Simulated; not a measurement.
# Au2Ti, a composed functional: a self-consistent calculation at fixed positions

Program: an electronic-structure code (development build), plane waves with its own PAW datasets. The cell is a crystal's, with a point defect. It was generated, and needn't be a real material.

## Input

Lengths are in Å, energies in eV and positions fractional. Keys for the starting density, mixing and convergence are left out.

```yaml
crystal:
  lattice:
    - [6.553542, 0.00146, -0.062602]
    - [0.00073, 3.246334, -0.051149]
    - [-0.031301, -0.051149, 3.261015]
  atoms:
    - { symbol: Au, position: [0.996824, 0.043676, 0.00928] }
    - { symbol: Au, position: [0.505992, 0.01008, 0.984666] }
    - { symbol: Ti, position: [0.726916, 0.509163, 0.526922] }
kpoints:
  mp_grid: { grid: [3, 6, 6], shift: [0.0, 0.5, 0.5] }
magnetization:
  spin_polarized: true
scf:
  occupations: { method: fermi_dirac }
hamiltonian:
  pseudopotentials: { kind: paw }
  xc:
    exchange: { pbe: { weight: 1.0, kappa: 0.542, mu: 0.1386 } }
    correlation: { pbe: 1.0 }
basis:
  ecutwfc: 420
```

## Result

- Free energy: -28495.7312 eV per cell, -9498.5771 eV per atom (its zero depends on the PAW datasets)
- Energy extrapolated to zero smearing: -28495.6770 eV per cell
- Valence electrons: 50
- k-points at the start of the run: 54
- Spin: collinear
- Total spin moment of the cell: about 0.8 μB

Electrons near each atom are the smooth valence density's integral over a sphere (radii in Å: Au 1.40, Ti 1.40). The spheres may overlap, only waves up to 11 Å⁻¹ are summed, and the values aren't ionic charges. The spin moments are the program's own, from other spheres that don't overlap.

| Atom | Electrons | Spin moment, μB |
|---|---|---|
| Au 1 | 17.70 | 0.02 |
| Au 2 | 17.81 | 0.04 |
| Ti 3 | 10.77 | 0.57 |

Long-wave Fourier components of the smooth valence density, as its integral over the cell times exp(-iG·r), in electrons:

| h k l | d, Å | Re | Im |
|---|---|---|---|
| 1 0 0 | 6.553 | -1.51 | 11.4 |
| 2 0 0 | 3.276 | 17.6 | -2.68 |
| 0 0 1 | 3.259 | 17.3 | 1.80 |
| 0 1 0 | 3.245 | 16.8 | -3.74 |
| 1 0 -1 | 2.941 | 2.29 | -4.17 |
| 1 -1 0 | 2.908 | 0.93 | -3.73 |
| 1 1 0 | 2.908 | 0.35 | -8.59 |
| 1 0 1 | 2.896 | -0.14 | -7.96 |
| 0 1 -1 | 2.337 | 23.1 | -2.68 |
| 2 0 -1 | 2.333 | 22.7 | 1.90 |
| 2 -1 0 | 2.306 | 22.4 | 4.53 |
| 2 1 0 | 2.306 | 22.7 | -1.92 |
| 2 0 1 | 2.289 | 22.9 | 0.71 |
| 0 1 1 | 2.264 | 21.9 | -3.75 |

This state isn't known to be the ground state.
